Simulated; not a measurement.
# F6CrHg, r2SCAN: a self-consistent calculation at fixed positions

Program: an electronic-structure code (development build), plane waves with its own PAW datasets. The cell is strained, with displaced atoms. It was generated, and needn't be a real material.

## Input

Lengths are in Å, energies in eV and positions fractional. Keys for the starting density, mixing and convergence are left out.

```yaml
crystal:
  lattice:
    - [5.016369, 0.015263, -0.00259]
    - [-2.494966, 4.305879, 0.009192]
    - [-0.011214, -2.867215, 4.632998]
  atoms:
    - { symbol: F, position: [0.239597, 0.875287, 0.801295] }
    - { symbol: F, position: [0.918305, 0.155035, 0.774861] }
    - { symbol: F, position: [0.621849, 0.544963, 0.782875] }
    - { symbol: F, position: [0.760183, 0.171003, 0.228807] }
    - { symbol: F, position: [0.051245, 0.825694, 0.199431] }
    - { symbol: F, position: [0.407429, 0.473837, 0.219824] }
    - { symbol: Cr, position: [0.003327, 0.010826, 0.014788] }
    - { symbol: Hg, position: [0.48952, 0.99616, 0.490438] }
kpoints:
  mp_grid: { grid: [4, 5, 4], shift: [0.0, 0.0, 0.0] }
magnetization:
  spin_polarized: false
scf:
  occupations: { method: fermi_dirac }
  lower_state_search: "off"
hamiltonian:
  pseudopotentials: { kind: paw }
  xc: r2scan
basis:
  ecutwfc: 500
```

## Result

- Free energy: -22068.0076 eV per cell, -2758.5010 eV per atom (its zero depends on the PAW datasets)
- Energy extrapolated to zero smearing: -22067.8393 eV per cell
- Valence electrons: 76
- k-points at the start of the run: 42
- Spin: not polarised

Electrons near each atom are the smooth valence density's integral over a sphere (radii in Å: F 0.96, Cr 1.40, Hg 1.40). The spheres may overlap, only waves up to 11 Å⁻¹ are summed, and the values aren't ionic charges.

| Atom | Electrons |
|---|---|
| F 1 | 6.74 |
| F 2 | 6.73 |
| F 3 | 6.74 |
| F 4 | 6.73 |
| F 5 | 6.77 |
| F 6 | 6.73 |
| Cr 7 | 14.95 |
| Hg 8 | 18.54 |

Long-wave Fourier components of the smooth valence density, as its integral over the cell times exp(-iG·r), in electrons:

| h k l | d, Å | Re | Im |
|---|---|---|---|
| 0 0 1 | 4.638 | 3.59 | -1.99 |
| 1 0 0 | 4.151 | -2.06 | 0.78 |
| 1 -1 0 | 4.133 | -1.18 | -1.78 |
| 0 1 -1 | 4.116 | -1.65 | 0.37 |
| 1 0 -1 | 3.686 | 25.7 | -0.66 |
| 0 1 0 | 3.672 | 25.9 | -0.34 |
| 1 -1 1 | 3.669 | 25.9 | -0.30 |
| 1 0 1 | 2.718 | 20.3 | 0.02 |
| 1 -1 -1 | 2.714 | 19.5 | -1.42 |
| 0 1 -2 | 2.703 | 19.4 | 0.30 |
| 2 -1 0 | 2.508 | 4.82 | 0.51 |
| 1 1 -1 | 2.501 | 5.48 | 1.16 |
| 1 -2 1 | 2.488 | 2.83 | -0.34 |
| 1 0 -2 | 2.343 | -3.82 | 0.64 |

This state isn't known to be the ground state.
